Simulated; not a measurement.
# Au2Sn2Ca2CuHg2Ti, PBE: a self-consistent calculation at fixed positions

Program: an electronic-structure code (development build), plane waves with its own PAW datasets. The cell is a stack of two films. It was generated, and needn't be a real material.

## Input

Lengths are in Å, energies in eV and positions fractional. Keys for the starting density, mixing and convergence are left out.

```yaml
crystal:
  lattice:
    - [4.925111, 0.147873, -0.037385]
    - [-1.811697, 3.983763, -0.038882]
    - [-0.07107, -0.129652, 9.984633]
  atoms:
    - { symbol: Au, position: [0.886777, 0.45405, 0.095511] }
    - { symbol: Au, position: [0.430607, 0.748636, 0.427673] }
    - { symbol: Sn, position: [0.261133, 0.150089, 0.578295] }
    - { symbol: Sn, position: [0.681333, 0.884563, 0.194873] }
    - { symbol: Ca, position: [0.288242, 0.189772, 0.190125] }
    - { symbol: Ca, position: [0.837492, 0.431922, 0.460301] }
    - { symbol: Cu, position: [0.598767, 0.49892, 0.890255] }
    - { symbol: Hg, position: [0.981757, 0.173947, 0.937475] }
    - { symbol: Hg, position: [0.976708, 0.129476, 0.739196] }
    - { symbol: Ti, position: [0.296117, 0.838897, 0.789397] }
kpoints:
  mp_grid: { grid: [4, 5, 2], shift: [0.5, 0.0, 0.5] }
magnetization:
  spin_polarized: false
scf:
  occupations: { method: fermi_dirac }
  lower_state_search: "off"
hamiltonian:
  pseudopotentials: { kind: paw }
  xc: pbe
basis:
  ecutwfc: 420
```

## Result

- Free energy: -78718.9802 eV per cell, -7871.8980 eV per atom (its zero depends on the PAW datasets)
- Energy extrapolated to zero smearing: -78718.8877 eV per cell
- Valence electrons: 157
- k-points at the start of the run: 20
- Spin: not polarised

Electrons near each atom are the smooth valence density's integral over a sphere (radii in Å: Au 1.40, Sn 1.40, Ca 1.40, Cu 1.40, Hg 1.40, Ti 1.40). The spheres may overlap, only waves up to 11 Å⁻¹ are summed, and the values aren't ionic charges.

| Atom | Electrons |
|---|---|
| Au 1 | 18.58 |
| Au 2 | 18.05 |
| Sn 3 | 13.06 |
| Sn 4 | 12.67 |
| Ca 5 | 8.75 |
| Ca 6 | 8.64 |
| Cu 7 | 18.47 |
| Hg 8 | 20.19 |
| Hg 9 | 20.20 |
| Ti 10 | 10.93 |

Long-wave Fourier components of the smooth valence density, as its integral over the cell times exp(-iG·r), in electrons:

| h k l | d, Å | Re | Im |
|---|---|---|---|
| 0 0 1 | 9.981 | 19.3 | 13.7 |
| 0 0 2 | 4.991 | 4.08 | 10.5 |
| 1 0 0 | 4.543 | 9.99 | 6.54 |
| 1 0 -1 | 4.173 | 7.45 | 9.93 |
| 1 0 1 | 4.099 | 28.6 | 37.7 |
| 0 1 0 | 4.035 | 1.73 | -17.6 |
| 1 -1 0 | 3.844 | 10.1 | 16.6 |
| 0 1 -1 | 3.775 | -28.2 | -25.3 |
| 0 1 1 | 3.708 | 3.49 | -6.27 |
| 1 -1 1 | 3.593 | 9.14 | 15.9 |
| 1 -1 -1 | 3.582 | 7.92 | -18.3 |
| 1 0 -2 | 3.400 | 1.32 | 23.4 |
| 0 0 3 | 3.327 | -28.7 | -6.22 |
| 1 0 2 | 3.321 | -4.13 | -13.3 |

This state isn't known to be the ground state.
